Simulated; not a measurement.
# N2Mn2Ir2, r2SCAN: a self-consistent calculation at fixed positions

Program: an electronic-structure code (development build), plane waves with its own PAW datasets. The cell is a known structure type with other elements put in, at an estimated volume. It was generated, and needn't be a real material.

## Input

Lengths are in Å, energies in eV and positions fractional. Keys for the starting density, mixing and convergence are left out.

```yaml
crystal:
  lattice:
    - [3.316423, 0.0, 0.0]
    - [0.0, 3.316423, 0.0]
    - [0.0, 0.0, 6.078099]
  atoms:
    - { symbol: "N", position: [0.0, 0.5, 0.1884] }
    - { symbol: "N", position: [0.5, 0.0, 0.8116] }
    - { symbol: Mn, position: [0.0, 0.0, 0.0] }
    - { symbol: Mn, position: [0.5, 0.5, 0.0] }
    - { symbol: Ir, position: [0.0, 0.5, 0.6434] }
    - { symbol: Ir, position: [0.5, 0.0, 0.3566] }
kpoints:
  mp_grid: { grid: [5, 5, 3], shift: [0.0, 0.0, 0.5] }
magnetization:
  spin_polarized: false
scf:
  occupations: { method: methfessel_paxton, width: 0.0261 }
  lower_state_search: "off"
hamiltonian:
  pseudopotentials: { kind: paw }
  xc: r2scan
basis:
  ecutwfc: 500
```

## Result

- Free energy: -32468.5520 eV per cell, -5411.4253 eV per atom (its zero depends on the PAW datasets)
- Energy extrapolated to zero smearing: -32468.5519 eV per cell
- Valence electrons: 74
- k-points at the start of the run: 12
- Spin: not polarised

Electrons near each atom are the smooth valence density's integral over a sphere (radii in Å: N 1.02, Mn 1.40, Ir 1.40). The spheres may overlap, only waves up to 11 Å⁻¹ are summed, and the values aren't ionic charges.

| Atom | Electrons |
|---|---|
| N 1 | 4.85 |
| N 2 | 4.85 |
| Mn 3 | 15.74 |
| Mn 4 | 15.74 |
| Ir 5 | 15.74 |
| Ir 6 | 15.74 |

Long-wave Fourier components of the smooth valence density, as its integral over the cell times exp(-iG·r), in electrons:

| h k l | d, Å | Re | Im |
|---|---|---|---|
| 0 0 1 | 6.078 | 12.1 | 0.00 |
| 0 0 2 | 3.039 | 11.6 | 0.00 |
| 0 1 1 | 2.911 | 0.00 | -9.16 |
| 0 1 -1 | 2.911 | 0.00 | 9.16 |
| 1 0 1 | 2.911 | 0.00 | 9.16 |
| 1 0 -1 | 2.911 | 0.00 | -9.16 |
| 1 1 0 | 2.345 | -2.59 | 0.00 |
| 1 -1 0 | 2.345 | -2.59 | 0.00 |
| 0 1 2 | 2.241 | 0.00 | 16.8 |
| 0 1 -2 | 2.241 | 0.00 | -16.8 |
| 1 0 2 | 2.241 | 0.00 | -16.8 |
| 1 0 -2 | 2.241 | 0.00 | 16.8 |
| 1 1 1 | 2.188 | 22.8 | 0.00 |
| 1 1 -1 | 2.188 | 22.8 | 0.00 |

This state isn't known to be the ground state.
